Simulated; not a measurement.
# Bi2S2, r2SCAN: a self-consistent calculation at fixed positions

Program: an electronic-structure code (development build), plane waves with its own PAW datasets. The cell is a known structure type with other elements put in, at an estimated volume. It was generated, and needn't be a real material.

## Input

Lengths are in Å, energies in eV and positions fractional. Keys for the starting density, mixing and convergence are left out.

```yaml
crystal:
  lattice:
    - [2.214373, 3.835404, 0.0]
    - [-2.214373, 3.835404, 0.0]
    - [0.0, 0.0, 6.075902]
  atoms:
    - { symbol: Bi, position: [0.3333, 0.3334, 0.25] }
    - { symbol: Bi, position: [0.6666, 0.6667, 0.75] }
    - { symbol: S, position: [0.0, 0.0, 0.0] }
    - { symbol: S, position: [0.0, 0.0, 0.5] }
kpoints:
  mp_grid: { grid: [5, 5, 3], shift: [0.0, 0.0, 0.0] }
magnetization:
  spin_polarized: false
scf:
  occupations: { method: gaussian, width: 0.072 }
  lower_state_search: "off"
hamiltonian:
  pseudopotentials: { kind: paw }
  xc: r2scan
basis:
  ecutwfc: 500
```

## Result

- Free energy: -26632.6363 eV per cell, -6658.1591 eV per atom (its zero depends on the PAW datasets)
- Energy extrapolated to zero smearing: -26632.6283 eV per cell
- Valence electrons: 42
- k-points at the start of the run: 18
- Spin: not polarised

Electrons near each atom are the smooth valence density's integral over a sphere (radii in Å: Bi 1.40, S 1.32). The spheres may overlap, only waves up to 11 Å⁻¹ are summed, and the values aren't ionic charges.

| Atom | Electrons |
|---|---|
| Bi 1 | 12.63 |
| Bi 2 | 12.63 |
| S 3 | 5.21 |
| S 4 | 5.21 |

Long-wave Fourier components of the smooth valence density, as its integral over the cell times exp(-iG·r), in electrons:

| h k l | d, Å | Re | Im |
|---|---|---|---|
| 0 1 0 | 3.835 | -2.42 | 0.00 |
| 1 0 0 | 3.835 | -2.42 | 0.00 |
| 1 1 0 | 3.835 | -2.41 | 0.00 |
| 0 1 1 | 3.243 | -14.7 | 0.00 |
| 0 1 -1 | 3.243 | 14.7 | 0.00 |
| 1 0 1 | 3.243 | -14.7 | 0.00 |
| 1 0 -1 | 3.243 | 14.7 | 0.00 |
| 1 1 1 | 3.243 | 14.7 | 0.00 |
| 1 1 -1 | 3.243 | -14.7 | 0.00 |
| 0 0 2 | 3.038 | -10.5 | 0.00 |
| 0 1 2 | 2.381 | 8.89 | 0.00 |
| 0 1 -2 | 2.381 | 8.89 | 0.00 |
| 1 0 2 | 2.381 | 8.89 | 0.00 |
| 1 0 -2 | 2.381 | 8.89 | 0.00 |

This state isn't known to be the ground state.
